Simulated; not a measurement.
# MoO6CoSr2, PBE: a self-consistent calculation at fixed positions

Program: an electronic-structure code (development build), plane waves with its own PAW datasets. The cell is strained, with displaced atoms. It was generated, and needn't be a real material.

## Input

Lengths are in Å, energies in eV and positions fractional. Keys for the starting density, mixing and convergence are left out.

```yaml
crystal:
  lattice:
    - [0.027359, 3.851522, 3.910006]
    - [3.992342, 0.004341, 3.933024]
    - [3.997603, 3.879802, -0.00092]
  atoms:
    - { symbol: Mo, position: [0.042408, 0.97721, 0.043936] }
    - { symbol: O, position: [0.754403, 0.248861, 0.241467] }
    - { symbol: O, position: [0.267464, 0.723328, 0.268897] }
    - { symbol: O, position: [0.214858, 0.761943, 0.759942] }
    - { symbol: O, position: [0.749984, 0.225694, 0.752907] }
    - { symbol: O, position: [0.209186, 0.257356, 0.744687] }
    - { symbol: O, position: [0.734485, 0.776158, 0.244033] }
    - { symbol: Co, position: [0.454958, 0.520901, 0.545822] }
    - { symbol: Sr, position: [0.211771, 0.2241, 0.281884] }
    - { symbol: Sr, position: [0.7347, 0.726427, 0.78198] }
kpoints:
  mp_grid: { grid: [4, 4, 4], shift: [0.0, 0.5, 0.5] }
magnetization:
  spin_polarized: false
scf:
  occupations: { method: fermi_dirac }
  lower_state_search: "off"
hamiltonian:
  pseudopotentials: { kind: paw }
  xc: pbe
basis:
  ecutwfc: 420
```

## Result

- Free energy: -20580.0680 eV per cell, -2058.0068 eV per atom (its zero depends on the PAW datasets)
- Energy extrapolated to zero smearing: -20579.9885 eV per cell
- Valence electrons: 87
- k-points at the start of the run: 32
- Spin: not polarised

Electrons near each atom are the smooth valence density's integral over a sphere (radii in Å: Mo 1.40, O 0.95, Co 1.39, Sr 1.40). The spheres may overlap, only waves up to 11 Å⁻¹ are summed, and the values aren't ionic charges.

| Atom | Electrons |
|---|---|
| Mo 1 | 13.94 |
| O 2 | 5.70 |
| O 3 | 5.88 |
| O 4 | 5.73 |
| O 5 | 5.62 |
| O 6 | 5.77 |
| O 7 | 5.65 |
| Co 8 | 17.49 |
| Sr 9 | 8.09 |
| Sr 10 | 8.07 |

Long-wave Fourier components of the smooth valence density, as the integral over the cell of the density times exp(-iG·r), in electrons:

| h k l | d, Å | Re | Im |
|---|---|---|---|
| 0 0 1 | 4.542 | -3.95 | 1.46 |
| 1 1 1 | 4.539 | -5.93 | -1.79 |
| 0 1 0 | 4.533 | -3.13 | 3.19 |
| 1 0 0 | 4.498 | -1.55 | -6.04 |
| 0 1 1 | 3.981 | 20.2 | -5.81 |
| 1 1 0 | 3.922 | 21.8 | -1.94 |
| 1 0 1 | 3.863 | 19.9 | -0.19 |
| 1 2 1 | 2.802 | 17.9 | -1.22 |
| 1 0 -1 | 2.786 | 16.6 | 7.70 |
| 1 1 2 | 2.784 | 16.1 | -9.03 |
| 1 -1 0 | 2.761 | 17.1 | 5.24 |
| 0 1 -1 | 2.761 | 17.8 | 6.66 |
| 2 1 1 | 2.744 | 16.9 | -1.08 |
| 1 2 2 | 2.399 | -3.93 | 2.71 |

This state isn't known to be the ground state. Spin polarisation was switched off, and a magnetic state may lie much lower.
